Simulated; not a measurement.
# Al2As2, a composed functional: a self-consistent calculation at fixed positions

Program: an electronic-structure code (development build), plane waves with its own PAW datasets. The cell is disordered. It was generated, and needn't be a real material.

## Input

Lengths are in Å, energies in eV and positions fractional. Keys for the starting density, mixing and convergence are left out.

```yaml
crystal:
  lattice:
    - [4.273, -0.165403, -0.194413]
    - [-0.434237, 4.554552, 0.622274]
    - [0.656978, -0.649391, 4.743378]
  atoms:
    - { symbol: Al, position: [0.041294, 0.369624, 0.573658] }
    - { symbol: Al, position: [0.946577, 0.010241, 0.077256] }
    - { symbol: As, position: [0.469502, 0.943563, 0.659358] }
    - { symbol: As, position: [0.54148, 0.457506, 0.010808] }
kpoints:
  mp_grid: { grid: [4, 4, 4], shift: [0.0, 0.5, 0.0] }
magnetization:
  spin_polarized: false
scf:
  occupations: { method: fermi_dirac, width: 0.0103 }
  lower_state_search: "off"
hamiltonian:
  pseudopotentials: { kind: paw }
  xc: { exchange: rpw86, correlation: lyp }
basis:
  ecutwfc: 420
```

## Result

- Free energy: -10873.9549 eV per cell, -2718.4887 eV per atom (its zero depends on the PAW datasets)
- Energy extrapolated to zero smearing: -10873.9541 eV per cell
- Valence electrons: 36
- k-points at the start of the run: 32
- Spin: not polarised

Electrons near each atom are the smooth valence density's integral over a sphere (radii in Å: Al 1.40, As 1.40). The spheres may overlap, only waves up to 11 Å⁻¹ are summed, and the values aren't ionic charges.

| Atom | Electrons |
|---|---|
| Al 1 | 1.80 |
| Al 2 | 1.81 |
| As 3 | 13.84 |
| As 4 | 13.83 |

Long-wave Fourier components of the smooth valence density, as its integral over the cell times exp(-iG·r), in electrons:

| h k l | d, Å | Re | Im |
|---|---|---|---|
| 0 0 1 | 4.810 | 5.76 | 9.71 |
| 0 1 0 | 4.573 | 0.13 | -0.14 |
| 1 0 0 | 4.220 | -20.9 | 0.90 |
| 1 -1 0 | 3.339 | -0.99 | -2.72 |
| 1 0 1 | 3.334 | -2.57 | -3.91 |
| 0 1 1 | 3.315 | -17.8 | 4.23 |
| 0 1 -1 | 3.314 | -11.5 | -13.0 |
| 1 0 -1 | 3.032 | -6.35 | 11.6 |
| 1 1 0 | 2.909 | 1.50 | -5.21 |
| 1 -1 1 | 2.845 | 12.3 | -14.8 |
| 1 -1 -1 | 2.651 | 14.7 | 2.79 |
| 1 1 1 | 2.565 | 17.3 | -4.50 |
| 1 1 -1 | 2.419 | 8.78 | 9.27 |
| 0 0 2 | 2.405 | 4.94 | -8.96 |

This state isn't known to be the ground state.
